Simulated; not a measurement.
# K2Sb2Mn2, r2SCAN: a self-consistent calculation at fixed positions

Program: an electronic-structure code (development build), plane waves with its own PAW datasets. The cell is disordered. It was generated, and needn't be a real material.

## Input

Lengths are in Å, energies in eV and positions fractional. Keys for the starting density, mixing and convergence are left out.

```yaml
crystal:
  lattice:
    - [5.69665, -0.495332, -0.34443]
    - [-0.90076, 5.784345, 0.372624]
    - [-0.355081, -0.14932, 6.070354]
  atoms:
    - { symbol: K, position: [0.662244, 0.806454, 0.835683] }
    - { symbol: K, position: [0.261268, 0.213913, 0.840182] }
    - { symbol: Sb, position: [0.515518, 0.964814, 0.313423] }
    - { symbol: Sb, position: [0.029562, 0.793945, 0.45145] }
    - { symbol: Mn, position: [0.83333, 0.35295, 0.096305] }
    - { symbol: Mn, position: [0.31997, 0.455557, 0.335822] }
kpoints:
  mp_grid: { grid: [3, 3, 3], shift: [0.0, 0.0, 0.0] }
magnetization:
  spin_polarized: false
scf:
  occupations: { method: gaussian, width: 0.0373 }
  lower_state_search: "off"
hamiltonian:
  pseudopotentials: { kind: paw }
  xc: r2scan
basis:
  ecutwfc: 500
```

## Result

- Free energy: -23881.9684 eV per cell, -3980.3281 eV per atom (its zero depends on the PAW datasets)
- Energy extrapolated to zero smearing: -23881.9668 eV per cell
- Valence electrons: 78
- k-points at the start of the run: 14
- Spin: not polarised

Electrons near each atom are the smooth valence density's integral over a sphere (radii in Å: K 1.40, Sb 1.40, Mn 1.40). The spheres may overlap, only waves up to 11 Å⁻¹ are summed, and the values aren't ionic charges.

| Atom | Electrons |
|---|---|
| K 1 | 7.87 |
| K 2 | 7.86 |
| Sb 3 | 13.06 |
| Sb 4 | 12.98 |
| Mn 5 | 13.88 |
| Mn 6 | 13.88 |

Long-wave Fourier components of the smooth valence density, as its integral over the cell times exp(-iG·r), in electrons:

| h k l | d, Å | Re | Im |
|---|---|---|---|
| 0 0 1 | 6.040 | -5.35 | -22.5 |
| 0 1 0 | 5.691 | -0.89 | 0.38 |
| 1 0 0 | 5.526 | -3.42 | -2.66 |
| 1 -1 0 | 4.542 | -3.87 | 3.33 |
| 1 0 -1 | 4.315 | 1.89 | 10.6 |
| 0 1 1 | 4.186 | -8.10 | -11.2 |
| 0 1 -1 | 4.099 | -2.34 | -23.9 |
| 1 0 1 | 3.875 | -2.68 | 19.2 |
| 1 -1 -1 | 3.828 | -9.69 | -12.5 |
| 1 1 0 | 3.563 | -10.7 | 6.50 |
| 1 -1 1 | 3.459 | -1.32 | 20.0 |
| 1 1 -1 | 3.147 | -9.68 | -16.5 |
| 0 0 2 | 3.020 | -4.74 | 19.5 |
| 1 1 1 | 2.996 | 3.11 | -26.4 |

This state isn't known to be the ground state.
